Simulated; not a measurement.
# N4Ge4Sr2C4, a composed functional: a self-consistent calculation at fixed positions

Program: an electronic-structure code (development build), plane waves with its own PAW datasets. The cell is a known structure type with other elements put in, at an estimated volume. It was generated, and needn't be a real material.

## Input

Lengths are in Å, energies in eV and positions fractional. Keys for the starting density, mixing and convergence are left out.

```yaml
crystal:
  lattice:
    - [4.878009, 3.28121, 0.0]
    - [4.878009, -3.28121, 0.0]
    - [0.182667, 0.0, -8.111622]
  atoms:
    - { symbol: "N", position: [0.7204, 0.1626, 0.4471] }
    - { symbol: "N", position: [0.8374, 0.2796, 0.0529] }
    - { symbol: "N", position: [0.2796, 0.8374, 0.5529] }
    - { symbol: "N", position: [0.1626, 0.7204, 0.9471] }
    - { symbol: Ge, position: [0.2433, 0.3501, 0.3261] }
    - { symbol: Ge, position: [0.6499, 0.7567, 0.1739] }
    - { symbol: Ge, position: [0.7567, 0.6499, 0.6739] }
    - { symbol: Ge, position: [0.3501, 0.2433, 0.8261] }
    - { symbol: Sr, position: [0.098, 0.902, 0.25] }
    - { symbol: Sr, position: [0.902, 0.098, 0.75] }
    - { symbol: C, position: [0.5198, 0.2412, 0.3972] }
    - { symbol: C, position: [0.7588, 0.4802, 0.1028] }
    - { symbol: C, position: [0.4802, 0.7588, 0.6028] }
    - { symbol: C, position: [0.2412, 0.5198, 0.8972] }
kpoints:
  mp_grid: { grid: [4, 4, 3], shift: [0.0, 0.0, 0.0] }
magnetization:
  spin_polarized: false
scf:
  occupations: { method: tetrahedron }
  lower_state_search: "off"
hamiltonian:
  pseudopotentials: { kind: paw }
  xc: { exchange: rpbe, correlation: pbe }
basis:
  ecutwfc: 420
```

## Result

- Free energy: -26845.9264 eV per cell, -1917.5662 eV per atom (its zero depends on the PAW datasets)
- Valence electrons: 112
- k-points at the start of the run: 17
- Spin: not polarised

Electrons near each atom are the smooth valence density's integral over a sphere (radii in Å: N 1.02, Ge 1.40, Sr 1.40, C 1.06). The spheres may overlap, only waves up to 11 Å⁻¹ are summed, and the values aren't ionic charges.

| Atom | Electrons |
|---|---|
| N 1 | 5.32 |
| N 2 | 5.32 |
| N 3 | 5.32 |
| N 4 | 5.32 |
| Ge 5 | 13.52 |
| Ge 6 | 13.52 |
| Ge 7 | 13.52 |
| Ge 8 | 13.52 |
| Sr 9 | 8.10 |
| Sr 10 | 8.10 |
| C 11 | 5.01 |
| C 12 | 5.01 |
| C 13 | 5.01 |
| C 14 | 5.01 |

Long-wave Fourier components of the smooth valence density, as its integral over the cell times exp(-iG·r), in electrons:

| h k l | d, Å | Re | Im |
|---|---|---|---|
| 0 1 0 | 5.445 | -4.33 | 0.00 |
| 1 0 0 | 5.445 | -4.33 | 0.00 |
| 1 1 0 | 4.877 | -11.9 | 0.00 |
| 0 1 1 | 4.547 | -1.61 | 0.00 |
| 1 0 1 | 4.547 | 1.61 | 0.00 |
| 0 1 -1 | 4.495 | -6.49 | 0.00 |
| 1 0 -1 | 4.495 | 6.49 | 0.00 |
| 0 0 2 | 4.056 | -22.2 | 0.00 |
| 1 -1 0 | 3.281 | 19.8 | 0.00 |
| 0 1 2 | 3.272 | 32.3 | 0.00 |
| 1 0 2 | 3.272 | 32.3 | 0.00 |
| 0 1 -2 | 3.233 | -34.5 | 0.00 |
| 1 0 -2 | 3.233 | -34.5 | 0.00 |
| 1 1 2 | 3.153 | -15.0 | 0.00 |

This state isn't known to be the ground state.
